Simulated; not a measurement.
# S2Be2O8, r2SCAN: a self-consistent calculation at fixed positions

Program: an electronic-structure code (development build), plane waves with its own PAW datasets. The cell is a slab in vacuum. It was generated, and needn't be a real material.

## Input

Lengths are in Å, energies in eV and positions fractional. Keys for the starting density, mixing and convergence are left out.

```yaml
crystal:
  lattice:
    - [4.687843, 0.0, 0.0]
    - [-2.017948, 4.023617, 0.0]
    - [0.0, 0.0, 17.276762]
  atoms:
    - { symbol: S, position: [0.92562, 0.0626, 0.032799] }
    - { symbol: S, position: [0.55552, 0.343326, 0.265728] }
    - { symbol: Be, position: [0.511612, 0.378255, 0.096909] }
    - { symbol: Be, position: [0.168082, 0.716679, 0.325926] }
    - { symbol: O, position: [0.690104, 0.227206, 0.045691] }
    - { symbol: O, position: [0.251002, 0.467966, 0.264274] }
    - { symbol: O, position: [0.255287, 0.342489, 0.064495] }
    - { symbol: O, position: [0.867142, 0.677337, 0.302929] }
    - { symbol: O, position: [0.82211, 0.832597, 0.117488] }
    - { symbol: O, position: [0.404152, 0.052021, 0.331286] }
    - { symbol: O, position: [0.579984, 0.288468, 0.185324] }
    - { symbol: O, position: [0.165036, 0.637094, 0.409648] }
kpoints:
  mp_grid: { grid: [4, 5, 1], shift: [0.0, 0.5, 0.0] }
magnetization:
  spin_polarized: false
scf:
  occupations: { method: fermi_dirac }
  lower_state_search: "off"
hamiltonian:
  pseudopotentials: { kind: paw }
  xc: r2scan
basis:
  ecutwfc: 500
```

## Result

- Free energy: -6536.3492 eV per cell, -544.6958 eV per atom (its zero depends on the PAW datasets)
- Energy extrapolated to zero smearing: -6536.1789 eV per cell
- Valence electrons: 64
- k-points at the start of the run: 11
- Spin: not polarised

Electrons near each atom are the smooth valence density's integral over a sphere (radii in Å: S 1.32, Be 1.31, O 0.95). The spheres may overlap, only waves up to 11 Å⁻¹ are summed, and the values aren't ionic charges.

| Atom | Electrons |
|---|---|
| S 1 | 6.85 |
| S 2 | 7.92 |
| Be 3 | 5.74 |
| Be 4 | 6.79 |
| O 5 | 5.88 |
| O 6 | 5.65 |
| O 7 | 6.06 |
| O 8 | 5.81 |
| O 9 | 5.61 |
| O 10 | 5.84 |
| O 11 | 6.04 |
| O 12 | 5.37 |

Long-wave Fourier components of the smooth valence density, as its integral over the cell times exp(-iG·r), in electrons:

| h k l | d, Å | Re | Im |
|---|---|---|---|
| 0 0 1 | 17.277 | 13.2 | -43.2 |
| 0 0 2 | 8.638 | -6.00 | -3.91 |
| 0 0 3 | 5.759 | 15.2 | -8.42 |
| 0 0 4 | 4.319 | 1.66 | -18.9 |
| 1 0 0 | 4.190 | -2.99 | 0.06 |
| 1 0 1 | 4.072 | -1.95 | 15.2 |
| 1 0 -1 | 4.072 | 0.03 | 5.61 |
| 0 1 0 | 4.024 | -5.96 | -7.82 |
| 0 1 1 | 3.919 | 0.69 | -6.44 |
| 0 1 -1 | 3.919 | 7.03 | -19.6 |
| 1 -1 0 | 3.906 | 0.80 | -7.36 |
| 1 -1 1 | 3.810 | 1.13 | 3.35 |
| 1 -1 -1 | 3.810 | 19.1 | 4.99 |
| 1 0 2 | 3.770 | 17.8 | 3.98 |

This state isn't known to be the ground state.
